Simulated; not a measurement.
# Ge2Zn2Tb, r2SCAN: a self-consistent calculation at fixed positions

Program: an electronic-structure code (development build), plane waves with its own PAW datasets. The cell is a known structure type with other elements put in, at an estimated volume. It was generated, and needn't be a real material.

## Input

Lengths are in Å, energies in eV and positions fractional. Keys for the starting density, mixing and convergence are left out.

```yaml
crystal:
  lattice:
    - [2.12753, 3.684987, 0.0]
    - [-2.12753, 3.684987, 0.0]
    - [0.0, 0.0, 6.80969]
  atoms:
    - { symbol: Ge, position: [0.3333, 0.3334, 0.26545] }
    - { symbol: Ge, position: [0.6667, 0.6666, 0.73455] }
    - { symbol: Zn, position: [0.3333, 0.3334, 0.6423] }
    - { symbol: Zn, position: [0.6667, 0.6666, 0.3577] }
    - { symbol: Tb, position: [0.0, 0.0, 0.0] }
kpoints:
  mp_grid: { grid: [5, 5, 3], shift: [0.0, 0.0, 0.0] }
magnetization:
  spin_polarized: false
scf:
  occupations: { method: fermi_dirac }
  lower_state_search: "off"
hamiltonian:
  pseudopotentials: { kind: paw }
  xc: r2scan
basis:
  ecutwfc: 500
```

## Result

- Free energy: -25210.4243 eV per cell, -5042.0849 eV per atom (its zero depends on the PAW datasets)
- Energy extrapolated to zero smearing: -25210.3527 eV per cell
- Valence electrons: 71
- k-points at the start of the run: 24
- Spin: not polarised

Electrons near each atom are the smooth valence density's integral over a sphere (radii in Å: Ge 1.40, Zn 1.40, Tb 1.40). The spheres may overlap, only waves up to 11 Å⁻¹ are summed, and the values aren't ionic charges.

| Atom | Electrons |
|---|---|
| Ge 1 | 13.13 |
| Ge 2 | 13.13 |
| Zn 3 | 11.37 |
| Zn 4 | 11.37 |
| Tb 5 | 16.69 |

Long-wave Fourier components of the smooth valence density, as its integral over the cell times exp(-iG·r), in electrons:

| h k l | d, Å | Re | Im |
|---|---|---|---|
| 0 0 1 | 6.810 | 0.50 | 0.00 |
| 0 1 0 | 3.685 | -6.89 | 0.00 |
| 1 0 0 | 3.685 | -6.87 | 0.00 |
| 1 1 0 | 3.685 | -6.87 | 0.00 |
| 0 0 2 | 3.405 | -11.7 | 0.00 |
| 0 1 1 | 3.241 | 13.0 | 0.00 |
| 0 1 -1 | 3.241 | 24.3 | 0.00 |
| 1 0 1 | 3.241 | 13.0 | 0.00 |
| 1 0 -1 | 3.241 | 24.2 | 0.00 |
| 1 1 1 | 3.241 | 24.2 | 0.00 |
| 1 1 -1 | 3.241 | 13.0 | 0.00 |
| 0 1 2 | 2.501 | 10.1 | 0.00 |
| 0 1 -2 | 2.501 | 30.0 | 0.00 |
| 1 0 2 | 2.501 | 10.1 | 0.00 |

This state isn't known to be the ground state.
